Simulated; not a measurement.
# NaRb, a composed functional: a self-consistent calculation at fixed positions

Program: an electronic-structure code (development build), plane waves with its own PAW datasets. The cell is a known structure type with other elements put in, then strained and with its atoms displaced. It was generated, and needn't be a real material.

## Input

Lengths are in Å, energies in eV and positions fractional. Keys for the starting density, mixing and convergence are left out.

```yaml
crystal:
  lattice:
    - [-0.001202, 3.17331, 3.176244]
    - [3.177417, -0.006776, 3.181818]
    - [3.171149, 3.172616, -0.000508]
  atoms:
    - { symbol: Na, position: [0.496451, 0.501824, 0.495192] }
    - { symbol: Rb, position: [0.988832, 0.008654, 0.011583] }
kpoints:
  mp_grid: { grid: [5, 5, 5], shift: [0.0, 0.0, 0.0] }
magnetization:
  spin_polarized: false
scf:
  occupations: { method: tetrahedron }
  lower_state_search: "off"
hamiltonian:
  pseudopotentials: { kind: paw }
  xc: { exchange: r2scan, correlation: pbesol }
basis:
  ecutwfc: 500
```

## Result

- Free energy: -4773.1504 eV per cell, -2386.5752 eV per atom (its zero depends on the PAW datasets)
- Valence electrons: 18
- k-points at the start of the run: 63
- Spin: not polarised

Electrons near each atom are the smooth valence density's integral over a sphere (radii in Å: Na 1.40, Rb 1.40). The spheres may overlap, only waves up to 11 Å⁻¹ are summed, and the values aren't ionic charges.

| Atom | Electrons |
|---|---|
| Na 1 | 8.34 |
| Rb 2 | 7.54 |

Long-wave Fourier components of the smooth valence density, as its integral over the cell times exp(-iG·r), in electrons:

| h k l | d, Å | Re | Im |
|---|---|---|---|
| 0 1 0 | 3.675 | -2.00 | -0.19 |
| 1 0 0 | 3.667 | -2.00 | 0.19 |
| 0 0 1 | 3.666 | -2.00 | -0.57 |
| 1 1 1 | 3.665 | -1.99 | -0.57 |
| 1 1 0 | 3.179 | 11.2 | 0.14 |
| 1 0 1 | 3.176 | 11.1 | 0.33 |
| 0 1 1 | 3.175 | 11.1 | -0.46 |
| 0 1 -1 | 2.249 | 8.32 | -0.19 |
| 1 2 1 | 2.248 | 8.30 | -0.11 |
| 1 -1 0 | 2.248 | 8.30 | 0.51 |
| 2 1 1 | 2.245 | 8.29 | 0.40 |
| 1 0 -1 | 2.245 | 8.28 | 0.32 |
| 1 1 2 | 2.243 | 8.26 | 0.08 |
| 1 2 0 | 1.919 | -3.55 | -0.06 |

This state isn't known to be the ground state.
